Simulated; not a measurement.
# As2I6, PBE: a self-consistent calculation at fixed positions

Program: an electronic-structure code (development build), plane waves with its own PAW datasets. The cell is disordered. It was generated, and needn't be a real material.

## Input

Lengths are in Å, energies in eV and positions fractional. Keys for the starting density, mixing and convergence are left out.

```yaml
crystal:
  lattice:
    - [6.689945, 1.343047, 0.18866]
    - [0.59629, 7.209373, 0.10638]
    - [-0.343322, 0.924505, 6.91507]
  atoms:
    - { symbol: As, position: [0.961987, 0.456343, 0.877951] }
    - { symbol: As, position: [0.118258, 0.38705, 0.421636] }
    - { symbol: I, position: [0.449198, 0.940419, 0.444561] }
    - { symbol: I, position: [0.8124, 0.135952, 0.646505] }
    - { symbol: I, position: [0.594075, 0.849388, 0.976186] }
    - { symbol: I, position: [0.399065, 0.535277, 0.733097] }
    - { symbol: I, position: [0.11152, 0.800815, 0.12378] }
    - { symbol: I, position: [0.640905, 0.280668, 0.163062] }
kpoints:
  mp_grid: { grid: [3, 3, 3], shift: [0.5, 0.5, 0.0] }
magnetization:
  spin_polarized: false
scf:
  occupations: { method: fermi_dirac, width: 0.0205 }
  lower_state_search: "off"
hamiltonian:
  pseudopotentials: { kind: paw }
  xc: pbe
basis:
  ecutwfc: 420
```

## Result

- Free energy: -54784.8281 eV per cell, -6848.1035 eV per atom (its zero depends on the PAW datasets)
- Energy extrapolated to zero smearing: -54784.8211 eV per cell
- Valence electrons: 132
- k-points at the start of the run: 14
- Spin: not polarised

Electrons near each atom are the smooth valence density's integral over a sphere (radii in Å: As 1.40, I 1.40). The spheres may overlap, only waves up to 11 Å⁻¹ are summed, and the values aren't ionic charges.

| Atom | Electrons |
|---|---|
| As 1 | 13.34 |
| As 2 | 13.33 |
| I 3 | 14.92 |
| I 4 | 14.92 |
| I 5 | 14.91 |
| I 6 | 14.90 |
| I 7 | 14.93 |
| I 8 | 14.94 |

Long-wave Fourier components of the smooth valence density, as its integral over the cell times exp(-iG·r), in electrons:

| h k l | d, Å | Re | Im |
|---|---|---|---|
| 0 0 1 | 6.909 | 6.45 | 3.59 |
| 0 1 0 | 6.876 | -3.36 | -3.25 |
| 1 0 0 | 6.554 | -7.98 | 4.64 |
| 1 1 0 | 5.587 | 2.90 | 4.55 |
| 0 1 1 | 5.276 | -5.42 | 5.46 |
| 1 0 -1 | 4.843 | 10.3 | 13.4 |
| 1 0 1 | 4.672 | -5.12 | 13.4 |
| 0 1 -1 | 4.551 | -7.86 | 32.0 |
| 1 1 1 | 4.546 | 9.30 | 7.90 |
| 1 -1 0 | 4.195 | -36.4 | 24.8 |
| 1 1 -1 | 4.168 | 1.77 | -0.26 |
| 1 -1 -1 | 3.779 | 28.7 | -28.3 |
| 1 2 0 | 3.469 | 6.96 | -14.1 |
| 0 0 2 | 3.455 | 6.64 | -4.37 |

This state isn't known to be the ground state.
